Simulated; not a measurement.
# LiNO2, PBE: a self-consistent calculation at fixed positions

Program: an electronic-structure code (development build), plane waves with its own PAW datasets. The cell is a known structure type with other elements put in, then strained and with its atoms displaced. It was generated, and needn't be a real material.

## Input

Lengths are in Å, energies in eV and positions fractional. Keys for the starting density, mixing and convergence are left out.

```yaml
crystal:
  lattice:
    - [3.456966, -0.000286, 0.028981]
    - [-0.000286, 3.36163, -0.03279]
    - [0.024985, -0.028269, 2.831851]
  atoms:
    - { symbol: Li, position: [0.488147, 0.511098, 0.504978] }
    - { symbol: "N", position: [0.023857, 0.984512, 0.980321] }
    - { symbol: O, position: [0.505708, 0.004224, 0.000538] }
    - { symbol: O, position: [0.014702, 0.497531, 0.023172] }
kpoints:
  mp_grid: { grid: [5, 5, 6], shift: [0.5, 0.5, 0.0] }
magnetization:
  spin_polarized: false
scf:
  occupations: { method: fermi_dirac, width: 0.0169 }
  lower_state_search: "off"
hamiltonian:
  pseudopotentials: { kind: paw }
  xc: pbe
basis:
  ecutwfc: 420
```

## Result

- Free energy: -1716.6650 eV per cell, -429.1663 eV per atom (its zero depends on the PAW datasets)
- Energy extrapolated to zero smearing: -1716.6646 eV per cell
- Valence electrons: 20
- k-points at the start of the run: 76
- Spin: not polarised

Electrons near each atom are the smooth valence density's integral over a sphere (radii in Å: Li 1.40, N 1.02, O 0.95). The spheres may overlap, only waves up to 11 Å⁻¹ are summed, and the values aren't ionic charges.

| Atom | Electrons |
|---|---|
| Li 1 | 3.13 |
| N 2 | 4.53 |
| O 3 | 5.52 |
| O 4 | 5.54 |

Long-wave Fourier components of the smooth valence density, as the integral over the cell of the density times exp(-iG·r), in electrons:

| h k l | d, Å | Re | Im |
|---|---|---|---|
| 1 0 0 | 3.457 | 1.31 | -0.91 |
| 0 1 0 | 3.361 | 1.34 | 0.26 |
| 0 0 1 | 2.831 | 9.36 | -0.20 |
| 1 1 0 | 2.410 | -3.18 | 0.41 |
| 1 -1 0 | 2.410 | -3.26 | 0.08 |
| 1 0 1 | 2.209 | 3.54 | -0.60 |
| 0 1 -1 | 2.187 | 3.63 | -0.76 |
| 1 0 -1 | 2.172 | 3.48 | -0.13 |
| 0 1 1 | 2.145 | 3.49 | 0.65 |
| 1 -1 1 | 1.859 | -4.98 | 0.37 |
| 1 1 -1 | 1.837 | -5.00 | -0.38 |
| 1 1 1 | 1.833 | -4.91 | 0.92 |
| 1 -1 -1 | 1.812 | -4.98 | -0.90 |
| 2 0 0 | 1.728 | 7.49 | -0.82 |

This state isn't known to be the ground state.
